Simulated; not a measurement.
# Bi4Te4S2, PBE: a self-consistent calculation at fixed positions

Program: an electronic-structure code (development build), plane waves with its own PAW datasets. The cell is strained, with displaced atoms. It was generated, and needn't be a real material.

## Input

Lengths are in Å, energies in eV and positions fractional. Keys for the starting density, mixing and convergence are left out.

```yaml
crystal:
  lattice:
    - [6.396218, 3.860342, -0.012879]
    - [-2.079003, 3.768424, -0.043741]
    - [2.168109, 1.189634, 9.833434]
  atoms:
    - { symbol: Bi, position: [0.38323, 0.478648, 0.326242] }
    - { symbol: Bi, position: [0.885867, 0.965048, 0.334019] }
    - { symbol: Bi, position: [0.109869, 0.978857, 0.670495] }
    - { symbol: Bi, position: [0.619826, 0.495182, 0.676903] }
    - { symbol: Te, position: [0.287519, 0.971296, 0.142442] }
    - { symbol: Te, position: [0.777471, 0.504, 0.148427] }
    - { symbol: Te, position: [0.214287, 0.503535, 0.864199] }
    - { symbol: Te, position: [0.714833, 0.978039, 0.845901] }
    - { symbol: S, position: [0.974231, 0.511068, 0.507608] }
    - { symbol: S, position: [0.492737, 0.009859, 0.511029] }
kpoints:
  mp_grid: { grid: [3, 4, 2], shift: [0.5, 0.0, 0.0] }
magnetization:
  spin_polarized: false
scf:
  occupations: { method: fermi_dirac }
  lower_state_search: "off"
hamiltonian:
  pseudopotentials: { kind: paw }
  xc: pbe
basis:
  ecutwfc: 420
```

## Result

- Free energy: -79312.6512 eV per cell, -7931.2651 eV per atom (its zero depends on the PAW datasets)
- Energy extrapolated to zero smearing: -79312.6477 eV per cell
- Valence electrons: 136
- k-points at the start of the run: 14
- Spin: not polarised

Electrons near each atom are the smooth valence density's integral over a sphere (radii in Å: Bi 1.40, Te 1.40, S 1.32). The spheres may overlap, only waves up to 11 Å⁻¹ are summed, and the values aren't ionic charges.

| Atom | Electrons |
|---|---|
| Bi 1 | 12.66 |
| Bi 2 | 12.65 |
| Bi 3 | 12.65 |
| Bi 4 | 12.71 |
| Te 5 | 14.03 |
| Te 6 | 14.03 |
| Te 7 | 14.01 |
| Te 8 | 14.10 |
| S 9 | 5.25 |
| S 10 | 5.21 |

Long-wave Fourier components of the smooth valence density, as its integral over the cell times exp(-iG·r), in electrons:

| h k l | d, Å | Re | Im |
|---|---|---|---|
| 0 0 1 | 9.836 | -0.47 | 0.89 |
| 1 0 0 | 7.242 | -0.25 | 1.26 |
| 1 0 1 | 6.653 | -2.81 | -1.67 |
| 1 0 -1 | 5.255 | 0.27 | -2.87 |
| 0 0 2 | 4.918 | -29.2 | -0.54 |
| 1 0 2 | 4.623 | 1.95 | -2.25 |
| 0 1 0 | 4.300 | -0.52 | 6.35 |
| 0 1 -1 | 3.970 | -1.67 | 0.20 |
| 0 1 1 | 3.911 | -1.36 | 2.82 |
| 1 1 0 | 3.769 | 11.2 | 2.67 |
| 2 0 1 | 3.702 | 13.9 | -1.49 |
| 1 0 -2 | 3.675 | 0.85 | -3.70 |
| 1 1 1 | 3.654 | -21.7 | -2.00 |
| 1 -1 0 | 3.630 | 12.6 | -4.15 |

This state isn't known to be the ground state.
